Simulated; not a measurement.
# Ge8Li8, PBE: a self-consistent calculation at fixed positions

Program: an electronic-structure code (development build), plane waves with its own PAW datasets. The cell is strained, with displaced atoms. It was generated, and needn't be a real material.

## Input

Lengths are in Å, energies in eV and positions fractional. Keys for the starting density, mixing and convergence are left out.

```yaml
crystal:
  lattice:
    - [-0.004091, -0.010511, 5.843487]
    - [4.909604, -4.918464, 2.927163]
    - [4.937043, 4.941812, -2.934069]
  atoms:
    - { symbol: Ge, position: [0.528041, 0.161124, 0.039033] }
    - { symbol: Ge, position: [0.150175, 0.464497, 0.129669] }
    - { symbol: Ge, position: [0.187605, 0.311956, 0.451804] }
    - { symbol: Ge, position: [0.006311, 0.059985, 0.360932] }
    - { symbol: Ge, position: [0.470052, 0.82486, 0.942456] }
    - { symbol: Ge, position: [0.808508, 0.547756, 0.875429] }
    - { symbol: Ge, position: [0.833038, 0.615649, 0.54608] }
    - { symbol: Ge, position: [0.930489, 0.964904, 0.638161] }
    - { symbol: Li, position: [0.9375, 0.200758, 0.983748] }
    - { symbol: Li, position: [0.67829, 0.504853, 0.237836] }
    - { symbol: Li, position: [0.715804, 0.308254, 0.551689] }
    - { symbol: Li, position: [0.483659, 0.943576, 0.27387] }
    - { symbol: Li, position: [0.029259, 0.838118, 0.024878] }
    - { symbol: Li, position: [0.369371, 0.401615, 0.79766] }
    - { symbol: Li, position: [0.348418, 0.669236, 0.476519] }
    - { symbol: Li, position: [0.541075, 0.016755, 0.680403] }
kpoints:
  mp_grid: { grid: [4, 3, 3], shift: [0.0, 0.5, 0.5] }
magnetization:
  spin_polarized: false
scf:
  occupations: { method: fermi_dirac }
  lower_state_search: "off"
hamiltonian:
  pseudopotentials: { kind: paw }
  xc: pbe
basis:
  ecutwfc: 420
```

## Result

- Free energy: -35999.3222 eV per cell, -2249.9576 eV per atom (its zero depends on the PAW datasets)
- Energy extrapolated to zero smearing: -35999.2730 eV per cell
- Valence electrons: 136
- k-points at the start of the run: 19
- Spin: not polarised

Electrons near each atom are the smooth valence density's integral over a sphere (radii in Å: Ge 1.40, Li 1.40). The spheres may overlap, only waves up to 11 Å⁻¹ are summed, and the values aren't ionic charges.

| Atom | Electrons |
|---|---|
| Ge 1 | 12.89 |
| Ge 2 | 13.16 |
| Ge 3 | 12.98 |
| Ge 4 | 12.97 |
| Ge 5 | 12.89 |
| Ge 6 | 13.32 |
| Ge 7 | 12.91 |
| Ge 8 | 12.85 |
| Li 9 | 2.74 |
| Li 10 | 2.81 |
| Li 11 | 2.81 |
| Li 12 | 2.70 |
| Li 13 | 2.60 |
| Li 14 | 2.78 |
| Li 15 | 2.61 |
| Li 16 | 2.86 |

Long-wave Fourier components of the smooth valence density, as its integral over the cell times exp(-iG·r), in electrons:

| h k l | d, Å | Re | Im |
|---|---|---|---|
| 0 0 1 | 6.980 | 0.87 | 0.92 |
| 0 1 0 | 6.947 | -1.90 | -5.02 |
| 1 1 -1 | 5.034 | -15.0 | 1.58 |
| 1 0 -1 | 5.028 | -9.96 | 2.75 |
| 1 1 0 | 5.022 | -22.4 | -3.94 |
| 1 0 0 | 5.018 | 16.4 | 6.92 |
| 0 1 -1 | 4.925 | 12.7 | 4.03 |
| 0 1 1 | 4.923 | -22.4 | 4.51 |
| 1 1 -2 | 3.528 | -52.9 | -4.82 |
| 1 0 -2 | 3.526 | -7.63 | 3.44 |
| 1 2 -1 | 3.518 | 13.3 | -6.84 |
| 1 1 1 | 3.516 | -3.85 | 1.55 |
| 1 0 1 | 3.515 | -48.4 | -5.16 |
| 1 2 0 | 3.513 | 53.3 | 8.40 |

This state isn't known to be the ground state.
